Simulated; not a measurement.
# SbMn2Na3O6, PBE +U: a self-consistent calculation at fixed positions

Program: an electronic-structure code (development build), plane waves with its own PAW datasets. The cell is a slab in vacuum. It was generated, and needn't be a real material.

## Input

Lengths are in Å, energies in eV and positions fractional. Keys for the starting density, mixing and convergence are left out.

```yaml
crystal:
  lattice:
    - [5.708889, 0.0, 0.0]
    - [-2.769052, 4.875153, 0.0]
    - [0.0, 0.0, 21.22925798]
  atoms:
    - { symbol: Sb, position: [0.306092, 0.287683, 0.59872968], spin: 0.0 }
    - { symbol: Mn, position: [0.990043, 0.64135, 0.59484016], spin: 4.5 }
    - { symbol: Mn, position: [0.65887, 0.993598, 0.59960918], spin: -4.5 }
    - { symbol: Na, position: [0.625626, 0.620788, 0.46564646], spin: 0.0 }
    - { symbol: Na, position: [0.94687, 0.264396, 0.47349408], spin: 0.0 }
    - { symbol: Na, position: [0.308159, 0.967814, 0.47824845], spin: 0.0 }
    - { symbol: O, position: [0.673423, 0.960667, 0.40992154], spin: 0.0 }
    - { symbol: O, position: [0.287692, 0.621852, 0.54651944], spin: 0.0 }
    - { symbol: O, position: [0.61596, 0.308532, 0.54285229], spin: 0.0 }
    - { symbol: O, position: [0.968427, 0.670042, 0.40545479], spin: 0.0 }
    - { symbol: O, position: [0.992509, 0.016317, 0.5477598], spin: 0.0 }
    - { symbol: O, position: [0.245961, 0.258366, 0.40039082], spin: 0.0 }
  symmetry: { detect: false, time_reversal: true }
kpoints:
  mp_grid: { grid: [4, 4, 1], shift: [0.0, 0.5, 0.0] }
magnetization:
  spin_polarized: true
scf:
  occupations: { method: fermi_dirac }
  lower_state_search: "off"
hamiltonian:
  pseudopotentials: { kind: paw }
  xc: pbe
  hubbard:
    projectors: all-electron-ortho-atomic
    sites: [{ species: Mn, l: d, u: 6.16, j: 0.68 }]
efield:
  axis: 3
  dipole_correction: true
  amplitude: -0.249
basis:
  ecutwfc: 420
```

## Result

- Free energy: -22132.7328 eV per cell, -1844.3944 eV per atom (its zero depends on the PAW datasets)
- Energy extrapolated to zero smearing: -22132.6164 eV per cell
- Valence electrons: 108
- k-points at the start of the run: 8
- Spin: collinear
- Total spin moment of the cell: about -4.2 μB

Electrons near each atom are the smooth valence density's integral over a sphere (radii in Å: Sb 1.40, Mn 1.40, Na 1.40, O 0.95). The spheres may overlap, only waves up to 11 Å⁻¹ are summed, and the values aren't ionic charges. The spin moments are the program's own, from other spheres that don't overlap.

| Atom | Electrons | Spin moment, μB |
|---|---|---|
| Sb 1 | 13.21 | 0.00 |
| Mn 2 | 13.88 | 4.08 |
| Mn 3 | 13.78 | -4.22 |
| Na 4 | 8.50 | 0.00 |
| Na 5 | 8.57 | 0.00 |
| Na 6 | 8.44 | 0.00 |
| O 7 | 5.27 | -1.15 |
| O 8 | 5.62 | 0.01 |
| O 9 | 5.65 | -0.01 |
| O 10 | 5.21 | -1.28 |
| O 11 | 5.70 | 0.01 |
| O 12 | 5.19 | -1.35 |

Long-wave Fourier components of the smooth valence density, as its integral over the cell times exp(-iG·r), in electrons:

| h k l | d, Å | Re | Im |
|---|---|---|---|
| 0 0 1 | 21.229 | -94.6 | 15.9 |
| 0 0 2 | 10.615 | 59.9 | -24.8 |
| 0 0 3 | 7.076 | -18.0 | 23.2 |
| 0 0 4 | 5.307 | -16.3 | -12.8 |
| 1 0 0 | 4.964 | 3.83 | 0.19 |
| 1 -1 0 | 4.889 | 1.53 | 0.52 |
| 0 1 0 | 4.875 | 5.07 | -3.15 |
| 1 0 1 | 4.834 | -2.26 | -0.74 |
| 1 0 -1 | 4.834 | -4.06 | 0.31 |
| 1 -1 1 | 4.764 | -0.72 | -3.31 |
| 1 -1 -1 | 4.764 | -1.47 | 2.54 |
| 0 1 1 | 4.752 | -2.73 | 3.05 |
| 0 1 -1 | 4.752 | -5.84 | 2.41 |
| 1 0 2 | 4.497 | -0.51 | 0.64 |

This state isn't known to be the ground state.
